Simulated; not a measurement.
# Ge4Ca2Be4, a composed functional: a self-consistent calculation at fixed positions

Program: an electronic-structure code (development build), plane waves with its own PAW datasets. The cell is strained, with displaced atoms. It was generated, and needn't be a real material.

## Input

Lengths are in Å, energies in eV and positions fractional. Keys for the starting density, mixing and convergence are left out.

```yaml
crystal:
  lattice:
    - [3.912993, -0.002712, -0.001823]
    - [-0.002712, 3.916559, 0.001038]
    - [-0.004497, 0.002563, 9.663164]
  atoms:
    - { symbol: Ge, position: [0.289619, 0.213749, 0.331751] }
    - { symbol: Ge, position: [0.781545, 0.691244, 0.63649] }
    - { symbol: Ca, position: [0.286205, 0.196288, 0.765386] }
    - { symbol: Ca, position: [0.73641, 0.669441, 0.260788] }
    - { symbol: Be, position: [0.286383, 0.213109, 0.126664] }
    - { symbol: Be, position: [0.694181, 0.770004, 0.904276] }
    - { symbol: Ge, position: [0.79951, 0.282406, 0.014287] }
    - { symbol: Ge, position: [0.245181, 0.6924, 0.025422] }
    - { symbol: Be, position: [0.728187, 0.267415, 0.509832] }
    - { symbol: Be, position: [0.265669, 0.713104, 0.492741] }
kpoints:
  mp_grid: { grid: [3, 3, 1], shift: [0, 0, 0] }
magnetization:
  spin_polarized: false
scf:
  occupations: { method: fermi_dirac }
hamiltonian:
  pseudopotentials: { kind: paw }
  xc: { exchange: pbesol, correlation: pbesol, exx: { coeff: 0.384 } }
basis:
  ecutwfc: 420
```

## Result

The hybrid ran on the mesh above. Its free energy and density were then corrected to a 5×5×2 mesh, by adding the change that a PBEsol run showed between the two meshes.

- Free energy: -21070.3436 eV per cell, -2107.0344 eV per atom (its zero depends on the PAW datasets)
- Valence electrons: 84
- k-points at the start of the run: 5
- Spin: not polarised

Electrons near each atom are the smooth valence density's integral over a sphere (radii in Å: Ge 1.40, Ca 1.40, Be 1.31). The spheres may overlap, only waves up to 11 Å⁻¹ are summed, and the values aren't ionic charges.

| Atom | Electrons |
|---|---|
| Ge 1 | 13.33 |
| Ge 2 | 13.23 |
| Ca 3 | 8.51 |
| Ca 4 | 8.72 |
| Be 5 | 2.77 |
| Be 6 | 2.23 |
| Ge 7 | 13.45 |
| Ge 8 | 13.45 |
| Be 9 | 1.93 |
| Be 10 | 1.81 |

Long-wave Fourier components of the smooth valence density, as its integral over the cell times exp(-iG·r), in electrons:

| h k l | d, Å | Re | Im |
|---|---|---|---|
| 0 0 1 | 9.663 | 10.6 | -5.17 |
| 0 0 2 | 4.832 | 2.81 | -5.07 |
| 0 1 0 | 3.917 | -8.72 | -1.43 |
| 1 0 0 | 3.913 | 0.19 | -0.26 |
| 0 1 1 | 3.630 | -9.02 | -1.89 |
| 0 1 -1 | 3.629 | 1.84 | -3.79 |
| 1 0 -1 | 3.628 | 9.55 | -5.83 |
| 1 0 1 | 3.626 | -3.21 | -0.53 |
| 0 0 3 | 3.221 | 34.8 | -1.10 |
| 0 1 2 | 3.043 | 12.3 | 10.2 |
| 1 0 -2 | 3.042 | -9.79 | 8.44 |
| 0 1 -2 | 3.042 | -22.5 | -3.32 |
| 1 0 2 | 3.039 | 21.2 | -1.54 |
| 1 -1 0 | 2.770 | 7.21 | -10.1 |

This state isn't known to be the ground state.
